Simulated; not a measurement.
# Pd2LaAl3, PBE with spin-orbit coupling: a self-consistent calculation at fixed positions

Program: an electronic-structure code (development build), plane waves with its own PAW datasets. The cell matches entry 1522022 of the Crystallography Open Database, at 0.977 times its volume per atom.

## Input

Lengths are in Å, energies in eV and positions fractional. Keys for the starting density, mixing and convergence are left out.

```yaml
crystal:
  lattice:
    - [5.46581238, 0.0, 0.0]
    - [-2.73290619, 4.73353585, 0.0]
    - [0.0, 0.0, 4.1941846]
  atoms:
    - { symbol: Pd, position: [0.3333, 0.6667, 0.0], spin: 1, spin_axis: [0.0, 0.0, 1.0] }
    - { symbol: Pd, position: [0.6666, 0.3333, 0.0], spin: 1, spin_axis: [0.0, 0.0, 1.0] }
    - { symbol: La, position: [0.0, 0.0, 0.0] }
    - { symbol: Al, position: [0.5, 0.0, 0.5] }
    - { symbol: Al, position: [0.5, 0.5, 0.5] }
    - { symbol: Al, position: [0.0, 0.5, 0.5] }
kpoints:
  mp_grid: { grid: [4, 4, 4], shift: [0.0, 0.0, 0.0] }
magnetization:
  noncollinear: true
  spin_orbit: true
scf:
  occupations: { method: fermi_dirac }
hamiltonian:
  pseudopotentials: { kind: paw_fr }
  xc: pbe
basis:
  ecutwfc: 420
```

## Result

- Free energy: -21822.6421 eV per cell, -3637.1070 eV per atom (its zero depends on the PAW datasets)
- Energy extrapolated to zero smearing: -21822.5638 eV per cell
- Valence electrons: 56
- k-points at the start of the run: 30
- Spin: spinor wavefunctions, with every site's spin moment under 0.01 μB

Electrons near each atom are the smooth valence density's integral over a sphere (radii in Å: Pd 1.40, La 1.40, Al 1.40). The spheres may overlap, only waves up to 11 Å⁻¹ are summed, and the values aren't ionic charges.

| Atom | Electrons |
|---|---|
| Pd 1 | 17.48 |
| Pd 2 | 17.48 |
| La 3 | 8.23 |
| Al 4 | 2.30 |
| Al 5 | 2.30 |
| Al 6 | 2.30 |

Long-wave Fourier components of the smooth valence density, as its integral over the cell times exp(-iG·r), in electrons:

| h k l | d, Å | Re | Im |
|---|---|---|---|
| 0 1 0 | 4.734 | -9.53 | 0.00 |
| 1 0 0 | 4.734 | -9.54 | 0.00 |
| 1 -1 0 | 4.734 | -9.54 | 0.00 |
| 0 0 1 | 4.194 | 30.9 | 0.00 |
| 0 1 1 | 3.139 | -7.14 | 0.00 |
| 0 1 -1 | 3.139 | -7.14 | 0.00 |
| 1 0 1 | 3.139 | -7.15 | 0.00 |
| 1 0 -1 | 3.139 | -7.15 | 0.00 |
| 1 -1 1 | 3.139 | -7.15 | 0.00 |
| 1 -1 -1 | 3.139 | -7.15 | 0.00 |
| 1 1 0 | 2.733 | 24.5 | 0.01 |
| 1 -2 0 | 2.733 | 24.5 | 0.01 |
| 2 -1 0 | 2.733 | 24.5 | 0.01 |
| 0 2 0 | 2.367 | -6.72 | 0.00 |

This state isn't known to be the ground state.
